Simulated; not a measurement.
# H4, PBE0: a self-consistent calculation at fixed positions

Program: an electronic-structure code (development build), plane waves with its own PAW datasets. The cell is a known structure type with other elements put in, then strained and with its atoms displaced. It was generated, and needn't be a real material.

## Input

Lengths are in Å, energies in eV and positions fractional. Keys for the starting density, mixing and convergence are left out.

```yaml
crystal:
  lattice:
    - [1.010012, 1.767671, -0.008884]
    - [-1.047351, 1.789229, 0.000315]
    - [-0.029788, -0.016021, 6.662999]
  atoms:
    - { symbol: H, position: [0.98977, 0.960616, 0.012095] }
    - { symbol: H, position: [0.981497, 0.973372, 0.524442] }
    - { symbol: H, position: [0.294084, 0.31916, 0.759157] }
    - { symbol: H, position: [0.623618, 0.612606, 0.252212] }
kpoints:
  mp_grid: { grid: [7, 7, 2], shift: [0, 0, 0] }
magnetization:
  spin_polarized: false
scf:
  occupations: { method: fermi_dirac, width: 0.0236 }
hamiltonian:
  pseudopotentials: { kind: paw }
  xc: pbe0
basis:
  ecutwfc: 420
```

## Result

The hybrid ran on the mesh above. Its free energy and density were then corrected to a 10×10×3 mesh, by adding the change that a PBE run showed between the two meshes.

- Free energy: -56.4446 eV per cell, -14.1112 eV per atom (its zero depends on the PAW datasets)
- Valence electrons: 4
- k-points at the start of the run: 50
- Spin: not polarised

Electrons near each atom are the smooth valence density's integral over a sphere (radii in Å: H 0.66). The spheres may overlap, only waves up to 11 Å⁻¹ are summed, and the values aren't ionic charges.

| Atom | Electrons |
|---|---|
| H 1 | 0.41 |
| H 2 | 0.41 |
| H 3 | 0.40 |
| H 4 | 0.41 |

Long-wave Fourier components of the smooth valence density, as its integral over the cell times exp(-iG·r), in electrons:

| h k l | d, Å | Re | Im |
|---|---|---|---|
| 0 0 1 | 6.663 | 0.05 | 0.06 |
| 0 0 2 | 3.331 | -0.03 | -0.20 |
| 0 0 3 | 2.221 | -0.02 | 0.10 |
| 0 1 0 | 1.797 | 0.17 | 0.04 |
| 1 1 0 | 1.778 | 0.28 | 0.05 |
| 1 0 0 | 1.765 | 0.22 | -0.02 |
| 0 1 1 | 1.737 | 0.31 | 0.10 |
| 0 1 -1 | 1.733 | -0.32 | -0.08 |
| 1 1 -1 | 1.720 | 0.33 | 0.17 |
| 1 1 1 | 1.716 | -0.34 | -0.14 |
| 1 0 -1 | 1.710 | -0.33 | -0.13 |
| 1 0 1 | 1.702 | 0.32 | 0.08 |
| 0 0 4 | 1.666 | 0.69 | -0.21 |
| 0 1 2 | 1.585 | 0.54 | 0.02 |

This state isn't known to be the ground state.
